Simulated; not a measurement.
# Mn5Cl8, a composed functional: a self-consistent calculation at fixed positions

Program: an electronic-structure code (development build), plane waves with its own PAW datasets. The cell is a known structure type with other elements put in, at an estimated volume. It was generated, and needn't be a real material.

## Input

Lengths are in Å, energies in eV and positions fractional. Keys for the starting density, mixing and convergence are left out.

```yaml
crystal:
  lattice:
    - [0.0, 7.35952136, 0.0]
    - [6.65172633, -3.67976018, 0.0]
    - [2.07316301, 0.0, -5.88379814]
  atoms:
    - { symbol: Mn, position: [0.0, 0.0, 0.5] }
    - { symbol: Mn, position: [0.262, 0.0, 0.0] }
    - { symbol: Mn, position: [0.738, 0.0, 0.0] }
    - { symbol: Mn, position: [0.73, 0.46, 0.338] }
    - { symbol: Mn, position: [0.27, 0.54, 0.662] }
    - { symbol: Cl, position: [0.332, 0.196, 0.606] }
    - { symbol: Cl, position: [0.136, 0.804, 0.394] }
    - { symbol: Cl, position: [0.668, 0.804, 0.394] }
    - { symbol: Cl, position: [0.864, 0.196, 0.606] }
    - { symbol: Cl, position: [0.093, 0.186, 0.095] }
    - { symbol: Cl, position: [0.907, 0.814, 0.905] }
    - { symbol: Cl, position: [0.611, 0.222, 0.075] }
    - { symbol: Cl, position: [0.389, 0.778, 0.925] }
kpoints:
  mp_grid: { grid: [3, 3, 3], shift: [0.0, 0.0, 0.5] }
magnetization:
  spin_polarized: false
scf:
  occupations: { method: fermi_dirac }
  lower_state_search: "off"
hamiltonian:
  pseudopotentials: { kind: paw }
  xc: { exchange: { rpw86: 0.37, slater: 0.63 }, correlation: lyp }
basis:
  ecutwfc: 420
```

## Result

- Free energy: -27695.9145 eV per cell, -2130.4550 eV per atom (its zero depends on the PAW datasets)
- Energy extrapolated to zero smearing: -27695.1982 eV per cell
- Valence electrons: 131
- k-points at the start of the run: 10
- Spin: not polarised

Electrons near each atom are the smooth valence density's integral over a sphere (radii in Å: Mn 1.40, Cl 1.28). The spheres may overlap, only waves up to 11 Å⁻¹ are summed, and the values aren't ionic charges.

| Atom | Electrons |
|---|---|
| Mn 1 | 14.53 |
| Mn 2 | 14.41 |
| Mn 3 | 14.41 |
| Mn 4 | 13.77 |
| Mn 5 | 13.77 |
| Cl 6 | 6.19 |
| Cl 7 | 6.19 |
| Cl 8 | 6.19 |
| Cl 9 | 6.19 |
| Cl 10 | 6.21 |
| Cl 11 | 6.21 |
| Cl 12 | 6.17 |
| Cl 13 | 6.17 |

Long-wave Fourier components of the smooth valence density, as its integral over the cell times exp(-iG·r), in electrons:

| h k l | d, Å | Re | Im |
|---|---|---|---|
| 1 -1 0 | 6.348 | 10.8 | 0.00 |
| 1 0 0 | 6.348 | 10.8 | 0.00 |
| 0 1 0 | 6.274 | 29.2 | 0.00 |
| 0 0 1 | 5.884 | 1.09 | 0.00 |
| 0 1 1 | 5.250 | 22.4 | 0.00 |
| 1 0 1 | 4.730 | 7.61 | 0.00 |
| 1 -1 -1 | 4.730 | 7.61 | 0.00 |
| 1 0 -1 | 3.994 | -33.8 | 0.00 |
| 1 -1 1 | 3.994 | -33.8 | 0.00 |
| 0 1 -1 | 3.719 | 26.0 | 0.00 |
| 2 -1 0 | 3.680 | 12.2 | 0.00 |
| 1 -2 0 | 3.636 | 20.5 | 0.00 |
| 1 1 0 | 3.636 | 20.5 | 0.00 |
| 1 -2 -1 | 3.592 | -32.8 | 0.00 |

This state isn't known to be the ground state.
